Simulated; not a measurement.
# HS2, HSE06: a self-consistent calculation at fixed positions

Program: an electronic-structure code (development build), plane waves with its own PAW datasets. The cell is a crystal's, with a point defect. It was generated, and needn't be a real material.

## Input

Lengths are in Å, energies in eV and positions fractional. Keys for the starting density, mixing and convergence are left out.

```yaml
crystal:
  lattice:
    - [3.495615, -0.079906, 0.054729]
    - [-1.817008, 3.080433, -0.045081]
    - [-1.673735, 1.017137, 6.456492]
  atoms:
    - { symbol: H, position: [0.596115, 0.531852, 0.477032] }
    - { symbol: S, position: [0.307939, 0.874428, 0.69904] }
    - { symbol: S, position: [0.669589, 0.20683, 0.305136] }
kpoints:
  mp_grid: { grid: [4, 4, 2], shift: [0, 0, 0] }
magnetization:
  spin_polarized: false
scf:
  occupations: { method: fermi_dirac }
hamiltonian:
  pseudopotentials: { kind: paw }
  xc: hse06
basis:
  ecutwfc: 420
```

## Result

The hybrid ran on the mesh above. Its free energy and density were then corrected to a 6×6×3 mesh, by adding the change that a PBE run showed between the two meshes.

- Free energy: -1815.3286 eV per cell, -605.1095 eV per atom (its zero depends on the PAW datasets)
- Valence electrons: 13
- k-points at the start of the run: 20
- Spin: not polarised

Electrons near each atom are the smooth valence density's integral over a sphere (radii in Å: H 0.66, S 1.32). The spheres may overlap, only waves up to 11 Å⁻¹ are summed, and the values aren't ionic charges.

| Atom | Electrons |
|---|---|
| H 1 | 0.40 |
| S 2 | 4.73 |
| S 3 | 4.80 |

Long-wave Fourier components of the smooth valence density, as its integral over the cell times exp(-iG·r), in electrons:

| h k l | d, Å | Re | Im |
|---|---|---|---|
| 0 0 1 | 6.487 | -4.12 | -0.08 |
| 0 0 2 | 3.244 | -3.94 | 0.32 |
| 1 -1 -1 | 3.035 | 0.78 | 0.67 |
| 0 1 0 | 3.006 | 1.91 | -0.58 |
| 1 -1 0 | 2.971 | -3.95 | -1.73 |
| 1 0 0 | 2.945 | -2.39 | 0.12 |
| 0 1 1 | 2.891 | -3.76 | 1.16 |
| 1 0 -1 | 2.824 | -2.83 | -0.60 |
| 0 1 -1 | 2.589 | 2.73 | -0.70 |
| 1 -1 -2 | 2.571 | 3.16 | 0.78 |
| 1 0 1 | 2.558 | 3.60 | -0.01 |
| 1 -1 1 | 2.458 | 0.84 | 0.54 |
| 0 1 2 | 2.383 | 0.08 | -0.18 |
| 1 0 -2 | 2.338 | 2.52 | 0.59 |

This state isn't known to be the ground state.
